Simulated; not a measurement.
# Mo2Pt4Si6B, r2SCAN: a self-consistent calculation at fixed positions

Program: an electronic-structure code (development build), plane waves with its own PAW datasets. The cell is a crystal's, with a point defect. It was generated, and needn't be a real material.

## Input

Lengths are in Å, energies in eV and positions fractional. Keys for the starting density, mixing and convergence are left out.

```yaml
crystal:
  lattice:
    - [3.561018, -0.007934, 0.016187]
    - [-0.020836, 9.419009, 0.083076]
    - [0.025469, 0.049772, 5.660647]
  atoms:
    - { symbol: Mo, position: [0.003049, 0.611893, 0.02503] }
    - { symbol: Mo, position: [0.003205, 0.395228, 0.502128] }
    - { symbol: Pt, position: [0.498111, 0.031988, 0.004553] }
    - { symbol: Pt, position: [0.482184, 0.985416, 0.494454] }
    - { symbol: Pt, position: [0.97248, 0.28763, 0.021553] }
    - { symbol: Pt, position: [0.082915, 0.716166, 0.530133] }
    - { symbol: Si, position: [0.486164, 0.227309, 0.681213] }
    - { symbol: Si, position: [0.469832, 0.782652, 0.19742] }
    - { symbol: Si, position: [0.539061, 0.419601, 0.166702] }
    - { symbol: Si, position: [0.488166, 0.555131, 0.67938] }
    - { symbol: Si, position: [0.054344, 0.13796, 0.321698] }
    - { symbol: Si, position: [0.98225, 0.852245, 0.864677] }
    - { symbol: B, position: [0.492898, 0.786371, 0.822331] }
kpoints:
  mp_grid: { grid: [5, 2, 3], shift: [0.5, 0.0, 0.0] }
magnetization:
  spin_polarized: false
scf:
  occupations: { method: fermi_dirac }
  lower_state_search: "off"
hamiltonian:
  pseudopotentials: { kind: paw }
  xc: r2scan
basis:
  ecutwfc: 500
```

## Result

- Free energy: -64074.9690 eV per cell, -4928.8438 eV per atom (its zero depends on the PAW datasets)
- Energy extrapolated to zero smearing: -64074.8890 eV per cell
- Valence electrons: 127
- k-points at the start of the run: 16
- Spin: not polarised

Electrons near each atom are the smooth valence density's integral over a sphere (radii in Å: Mo 1.40, Pt 1.40, Si 1.40, B 1.15). The spheres may overlap, only waves up to 11 Å⁻¹ are summed, and the values aren't ionic charges.

| Atom | Electrons |
|---|---|
| Mo 1 | 12.81 |
| Mo 2 | 12.81 |
| Pt 3 | 17.13 |
| Pt 4 | 17.17 |
| Pt 5 | 17.47 |
| Pt 6 | 17.40 |
| Si 7 | 3.52 |
| Si 8 | 3.78 |
| Si 9 | 4.01 |
| Si 10 | 3.81 |
| Si 11 | 3.90 |
| Si 12 | 4.40 |
| B 13 | 3.21 |

Long-wave Fourier components of the smooth valence density, as its integral over the cell times exp(-iG·r), in electrons:

| h k l | d, Å | Re | Im |
|---|---|---|---|
| 0 1 0 | 9.418 | 5.55 | 0.94 |
| 0 0 1 | 5.660 | 1.60 | -0.15 |
| 0 1 1 | 4.889 | -5.57 | -14.9 |
| 0 1 -1 | 4.814 | 6.06 | -14.8 |
| 0 2 0 | 4.709 | 1.67 | -0.96 |
| 0 2 1 | 3.652 | -2.30 | -13.4 |
| 0 2 -1 | 3.589 | -2.28 | -7.75 |
| 1 0 0 | 3.561 | 11.5 | -6.55 |
| 1 -1 0 | 3.336 | -46.2 | -0.01 |
| 1 1 0 | 3.326 | -30.4 | -1.85 |
| 0 3 0 | 3.139 | 36.8 | -5.82 |
| 1 0 1 | 3.026 | 1.99 | 7.38 |
| 1 0 -1 | 3.002 | -0.18 | 10.1 |
| 1 1 1 | 2.886 | -7.25 | -5.09 |

This state isn't known to be the ground state.
